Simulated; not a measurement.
# Sc2P2O8, a composed functional: a self-consistent calculation at fixed positions

Program: an electronic-structure code (development build), plane waves with its own PAW datasets. The cell is a slab in vacuum. It was generated, and needn't be a real material.

## Input

Lengths are in Å, energies in eV and positions fractional. Keys for the starting density, mixing and convergence are left out.

```yaml
crystal:
  lattice:
    - [5.619422, 0.0, 0.0]
    - [-1.522701, -5.525014, 0.0]
    - [0.0, 0.0, 16.784442]
  atoms:
    - { symbol: Sc, position: [0.584692, 0.433826, 0.101456] }
    - { symbol: Sc, position: [0.982393, 0.035311, 0.166514] }
    - { symbol: P, position: [0.195815, 0.814222, 0.019302] }
    - { symbol: P, position: [0.376435, 0.609929, 0.219708] }
    - { symbol: O, position: [0.727876, 0.26604, 0.203916] }
    - { symbol: O, position: [0.607751, 0.709702, 0.181136] }
    - { symbol: O, position: [0.355808, 0.631403, 0.037795] }
    - { symbol: O, position: [0.268436, 0.376268, 0.182855] }
    - { symbol: O, position: [0.837862, 0.170126, 0.066858] }
    - { symbol: O, position: [0.342217, 0.065955, 0.062786] }
    - { symbol: O, position: [0.202199, 0.808926, 0.226413] }
    - { symbol: O, position: [0.95517, 0.715328, 0.074646] }
kpoints:
  mp_grid: { grid: [4, 3, 1], shift: [0.5, 0.5, 0.0] }
magnetization:
  spin_polarized: false
scf:
  occupations: { method: fermi_dirac }
  lower_state_search: "off"
hamiltonian:
  pseudopotentials: { kind: paw }
  xc:
    exchange: { pbe: { weight: 1.0, kappa: 0.76, mu: 0.2414 } }
    correlation: { pbe: { weight: 1.0, beta: 0.0363 } }
basis:
  ecutwfc: 420
```

## Result

- Free energy: -10389.4610 eV per cell, -865.7884 eV per atom (its zero depends on the PAW datasets)
- Energy extrapolated to zero smearing: -10389.2926 eV per cell
- Valence electrons: 80
- k-points at the start of the run: 6
- Spin: not polarised

Electrons near each atom are the smooth valence density's integral over a sphere (radii in Å: Sc 1.40, P 1.39, O 0.95). The spheres may overlap, only waves up to 11 Å⁻¹ are summed, and the values aren't ionic charges.

| Atom | Electrons |
|---|---|
| Sc 1 | 9.63 |
| Sc 2 | 9.46 |
| P 3 | 7.17 |
| P 4 | 8.64 |
| O 5 | 5.42 |
| O 6 | 6.03 |
| O 7 | 5.78 |
| O 8 | 5.99 |
| O 9 | 5.39 |
| O 10 | 5.73 |
| O 11 | 5.65 |
| O 12 | 5.78 |

Long-wave Fourier components of the smooth valence density, as its integral over the cell times exp(-iG·r), in electrons:

| h k l | d, Å | Re | Im |
|---|---|---|---|
| 0 0 1 | 16.784 | 49.2 | -52.2 |
| 0 0 2 | 8.392 | -3.24 | -50.2 |
| 0 0 3 | 5.595 | -18.8 | -14.6 |
| 0 1 0 | 5.525 | -1.80 | 3.25 |
| 1 0 0 | 5.417 | -2.41 | -4.63 |
| 0 1 1 | 5.248 | -0.61 | 3.24 |
| 0 1 -1 | 5.248 | -1.27 | 0.20 |
| 1 0 1 | 5.155 | -2.88 | -1.16 |
| 1 0 -1 | 5.155 | -0.65 | -3.45 |
| 0 1 2 | 4.615 | -2.33 | 3.22 |
| 0 1 -2 | 4.615 | 3.15 | 0.04 |
| 1 0 2 | 4.551 | 1.84 | -0.13 |
| 1 0 -2 | 4.551 | -3.85 | -2.41 |
| 1 -1 0 | 4.514 | 5.23 | -1.77 |

This state isn't known to be the ground state.
